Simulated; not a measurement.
# O2BCH5, r2SCAN: a self-consistent calculation at fixed positions

Program: an electronic-structure code (development build), plane waves with its own PAW datasets. The system is an isolated atom, molecule or cluster in a periodic box.

## Input

Lengths are in Å, energies in eV and positions fractional. Keys for the starting density, mixing and convergence are left out.

```yaml
crystal:
  lattice:
    - [10.494596, 0.0, 0.0]
    - [0.0, 12.048482, 0.0]
    - [0.0, 0.0, 11.801223]
  atoms:
    - { symbol: O, position: [0.594491478, 0.589136172, 0.360610765] }
    - { symbol: B, position: [0.563731835, 0.502587635, 0.453402362] }
    - { symbol: C, position: [0.497565072, 0.553347291, 0.568693031] }
    - { symbol: O, position: [0.561832335, 0.38505035, 0.445611046] }
    - { symbol: H, position: [0.539920559, 0.646789687, 0.379644569] }
    - { symbol: H, position: [0.545897588, 0.620110417, 0.604193263] }
    - { symbol: H, position: [0.478151251, 0.493397242, 0.639389235] }
    - { symbol: H, position: [0.405508522, 0.593809081, 0.556476012] }
    - { symbol: H, position: [0.46944372, 0.353210313, 0.45866965] }
kpoints:
  mp_grid: { grid: [1, 1, 1], shift: [0.0, 0.0, 0.0] }
magnetization:
  spin_polarized: false
scf:
  occupations: { method: gaussian, width: 0.017 }
  lower_state_search: "off"
hamiltonian:
  pseudopotentials: { kind: paw }
  xc: r2scan
basis:
  ecutwfc: 500
```

## Result

- Free energy: -1625.9598 eV per cell, -180.6622 eV per atom (its zero depends on the PAW datasets)
- Energy extrapolated to zero smearing: -1625.9598 eV per cell
- Valence electrons: 24
- k-points at the start of the run: 1
- Spin: not polarised

Electrons near each atom are the smooth valence density's integral over a sphere (radii in Å: O 0.95, B 1.15, C 1.06, H 0.66). The spheres may overlap, only waves up to 11 Å⁻¹ are summed, and the values aren't ionic charges.

| Atom | Electrons |
|---|---|
| O 1 | 5.91 |
| B 2 | 3.82 |
| C 3 | 4.58 |
| O 4 | 5.90 |
| H 5 | 1.16 |
| H 6 | 0.94 |
| H 7 | 0.84 |
| H 8 | 0.87 |
| H 9 | 0.83 |

Long-wave Fourier components of the smooth valence density, as its integral over the cell times exp(-iG·r), in electrons:

| h k l | d, Å | Re | Im |
|---|---|---|---|
| 0 1 0 | 12.049 | -19.6 | 1.71 |
| 0 0 1 | 11.801 | -19.3 | -5.03 |
| 1 0 0 | 10.495 | -21.2 | 6.43 |
| 0 1 1 | 8.431 | 16.1 | 3.40 |
| 0 1 -1 | 8.431 | 15.4 | -4.02 |
| 1 1 0 | 7.913 | 16.9 | -6.35 |
| 1 -1 0 | 7.913 | 17.7 | -3.87 |
| 1 0 1 | 7.842 | 21.1 | -0.88 |
| 1 0 -1 | 7.842 | 13.3 | -8.74 |
| 1 1 1 | 6.573 | -17.4 | 2.06 |
| 1 1 -1 | 6.573 | -11.0 | 5.75 |
| 1 -1 1 | 6.573 | -16.9 | -0.11 |
| 1 -1 -1 | 6.573 | -10.7 | 7.54 |
| 0 2 0 | 6.024 | 9.17 | -3.49 |

This state isn't known to be the ground state.
